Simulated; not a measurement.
# Be9O9, r2SCAN +U: a self-consistent calculation at fixed positions

Program: an electronic-structure code (development build), plane waves with its own PAW datasets. The cell is a slab in vacuum. It was generated, and needn't be a real material.

## Input

Lengths are in Å, energies in eV and positions fractional. Keys for the starting density, mixing and convergence are left out.

```yaml
crystal:
  lattice:
    - [8.09635896, 0.0, 0.0]
    - [-4.04817948, 7.01165254, 0.0]
    - [0.0, 0.0, 12.0]
  atoms:
    - { symbol: Be, position: [0.012454549, 0.006227275, 0.5], spin: 1.8 }
    - { symbol: Be, position: [0.0, 0.333333333, 0.5], spin: 1.8 }
    - { symbol: Be, position: [0.0, 0.666666667, 0.5], spin: 1.8 }
    - { symbol: Be, position: [0.333333333, 0.0, 0.5], spin: 1.8 }
    - { symbol: Be, position: [0.333333333, 0.333333333, 0.5], spin: 1.8 }
    - { symbol: Be, position: [0.333333333, 0.666666667, 0.5], spin: 1.8 }
    - { symbol: Be, position: [0.660439392, 0.006227275, 0.5], spin: 1.8 }
    - { symbol: Be, position: [0.666666667, 0.333333333, 0.5], spin: 1.8 }
    - { symbol: Be, position: [0.660439392, 0.654212118, 0.5], spin: 1.8 }
    - { symbol: O, position: [0.111111111, 0.222222222, 0.5], spin: 1.8 }
    - { symbol: O, position: [0.111111111, 0.555555556, 0.5], spin: 1.8 }
    - { symbol: O, position: [0.111111111, 0.888888889, 0.5], spin: 1.8 }
    - { symbol: O, position: [0.444444444, 0.222222222, 0.5], spin: 1.8 }
    - { symbol: O, position: [0.444444444, 0.555555556, 0.5], spin: 1.8 }
    - { symbol: O, position: [0.444444444, 0.888888889, 0.5], spin: 1.8 }
    - { symbol: O, position: [0.777777778, 0.222222222, 0.5], spin: 1.8 }
    - { symbol: O, position: [0.777777778, 0.555555556, 0.5], spin: 1.8 }
    - { symbol: O, position: [0.777777778, 0.888888889, 0.5], spin: 1.8 }
kpoints:
  mp_grid: { grid: [3, 3, 1], shift: [0.0, 0.0, 0.0] }
magnetization:
  spin_polarized: true
scf:
  occupations: { method: fermi_dirac }
  lower_state_search: "off"
hamiltonian:
  pseudopotentials: { kind: paw }
  xc: r2scan
  hubbard:
    projectors: all-electron-ortho-atomic
    sites: [{ species: O, l: p, u_eff: 5.53 }]
basis:
  ecutwfc: 500
total_charge: 1
```

## Result

- Free energy: -5969.3554 eV per cell, -331.6309 eV per atom (its zero depends on the PAW datasets)
- Valence electrons: 71
- Spin: collinear
- Total spin moment of the cell: about 1.0 μB

Electrons near each atom are the smooth valence density's integral over a sphere (radii in Å: Be 1.31, O 0.95). The spheres may overlap, only waves up to 11 Å⁻¹ are summed, and the values aren't ionic charges. The spin moments are the program's own, from other spheres that don't overlap.

| Atom | Electrons | Spin moment, μB |
|---|---|---|
| Be 1 | 4.49 | 0.00 |
| Be 2 | 4.46 | 0.00 |
| Be 3 | 4.46 | 0.00 |
| Be 4 | 4.45 | 0.00 |
| Be 5 | 4.45 | 0.00 |
| Be 6 | 4.46 | 0.00 |
| Be 7 | 4.49 | 0.00 |
| Be 8 | 4.45 | 0.00 |
| Be 9 | 4.49 | 0.00 |
| O 10 | 6.00 | 0.00 |
| O 11 | 5.99 | 0.00 |
| O 12 | 6.00 | 0.00 |
| O 13 | 5.99 | 0.00 |
| O 14 | 6.00 | 0.00 |
| O 15 | 6.00 | 0.00 |
| O 16 | 6.00 | 0.00 |
| O 17 | 6.00 | 0.00 |
| O 18 | 5.60 | 0.69 |

Long-wave Fourier components of the smooth valence density, as its integral over the cell times exp(-iG·r), in electrons:

| h k l | d, Å | Re | Im |
|---|---|---|---|
| 0 0 1 | 12.000 | -69.0 | 0.00 |
| 0 1 0 | 7.012 | -0.46 | -0.46 |
| 1 0 0 | 7.012 | -0.17 | -0.63 |
| 1 -1 0 | 7.012 | -0.46 | -0.46 |
| 0 1 1 | 6.054 | 0.42 | 0.42 |
| 0 1 -1 | 6.054 | 0.42 | 0.42 |
| 1 0 1 | 6.054 | 0.16 | 0.57 |
| 1 0 -1 | 6.054 | 0.16 | 0.57 |
| 1 -1 1 | 6.054 | 0.42 | 0.42 |
| 1 -1 -1 | 6.054 | 0.42 | 0.42 |
| 0 0 2 | 6.000 | 63.3 | 0.00 |
| 0 1 2 | 4.559 | -0.31 | -0.32 |
| 0 1 -2 | 4.559 | -0.31 | -0.32 |
| 1 0 2 | 4.559 | -0.13 | -0.43 |

This state isn't known to be the ground state.
